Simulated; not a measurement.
# As4Nd2Ni4, PBE: a self-consistent calculation at fixed positions

Program: an electronic-structure code (development build), plane waves with its own PAW datasets. The cell matches entry 1540174 of the Crystallography Open Database, at 1.036 times its volume per atom.

## Input

Lengths are in Å, energies in eV and positions fractional. Keys for the starting density, mixing and convergence are left out.

```yaml
crystal:
  lattice:
    - [4.09542, 0.0, 0.0]
    - [0.0, 4.09542, 0.0]
    - [0.0, 0.0, 9.977969]
  atoms:
    - { symbol: As, position: [0.75, 0.25, 0.5] }
    - { symbol: As, position: [0.25, 0.75, 0.5] }
    - { symbol: As, position: [0.25, 0.25, 0.8764] }
    - { symbol: As, position: [0.75, 0.75, 0.1236] }
    - { symbol: Nd, position: [0.25, 0.25, 0.2423] }
    - { symbol: Nd, position: [0.75, 0.75, 0.7577] }
    - { symbol: Ni, position: [0.75, 0.25, 0.0] }
    - { symbol: Ni, position: [0.25, 0.75, 0.0] }
    - { symbol: Ni, position: [0.25, 0.25, 0.6261] }
    - { symbol: Ni, position: [0.75, 0.75, 0.3739] }
kpoints:
  mp_grid: { grid: [5, 5, 2], shift: [0.5, 0.5, 0.5] }
magnetization:
  spin_polarized: false
scf:
  occupations: { method: fermi_dirac }
  lower_state_search: "off"
hamiltonian:
  pseudopotentials: { kind: paw }
  xc: pbe
basis:
  ecutwfc: 420
```

## Result

- Free energy: -57450.3834 eV per cell, -5745.0383 eV per atom (its zero depends on the PAW datasets)
- Energy extrapolated to zero smearing: -57449.7359 eV per cell
- Valence electrons: 160
- k-points at the start of the run: 6
- Spin: not polarised

Electrons near each atom are the smooth valence density's integral over a sphere (radii in Å: As 1.40, Nd 1.40, Ni 1.38). The spheres may overlap, only waves up to 11 Å⁻¹ are summed, and the values aren't ionic charges.

| Atom | Electrons |
|---|---|
| As 1 | 14.31 |
| As 2 | 14.31 |
| As 3 | 14.39 |
| As 4 | 14.39 |
| Nd 5 | 11.61 |
| Nd 6 | 11.61 |
| Ni 7 | 17.90 |
| Ni 8 | 17.90 |
| Ni 9 | 17.98 |
| Ni 10 | 17.98 |

Long-wave Fourier components of the smooth valence density, as its integral over the cell times exp(-iG·r), in electrons:

| h k l | d, Å | Re | Im |
|---|---|---|---|
| 0 0 1 | 9.978 | 3.47 | 0.00 |
| 0 0 2 | 4.989 | 37.2 | 0.00 |
| 0 1 1 | 3.789 | 20.7 | 0.00 |
| 0 1 -1 | 3.789 | -20.7 | 0.00 |
| 1 0 1 | 3.789 | 20.7 | 0.00 |
| 1 0 -1 | 3.789 | -20.7 | 0.00 |
| 0 0 3 | 3.326 | 10.8 | 0.00 |
| 0 1 2 | 3.166 | -8.56 | 0.00 |
| 0 1 -2 | 3.166 | 8.56 | 0.00 |
| 1 0 2 | 3.166 | -8.56 | 0.00 |
| 1 0 -2 | 3.166 | 8.56 | 0.00 |
| 1 1 0 | 2.896 | -12.4 | 0.00 |
| 1 -1 0 | 2.896 | 12.4 | 0.00 |
| 1 1 1 | 2.781 | 11.4 | 0.00 |

This state isn't known to be the ground state.
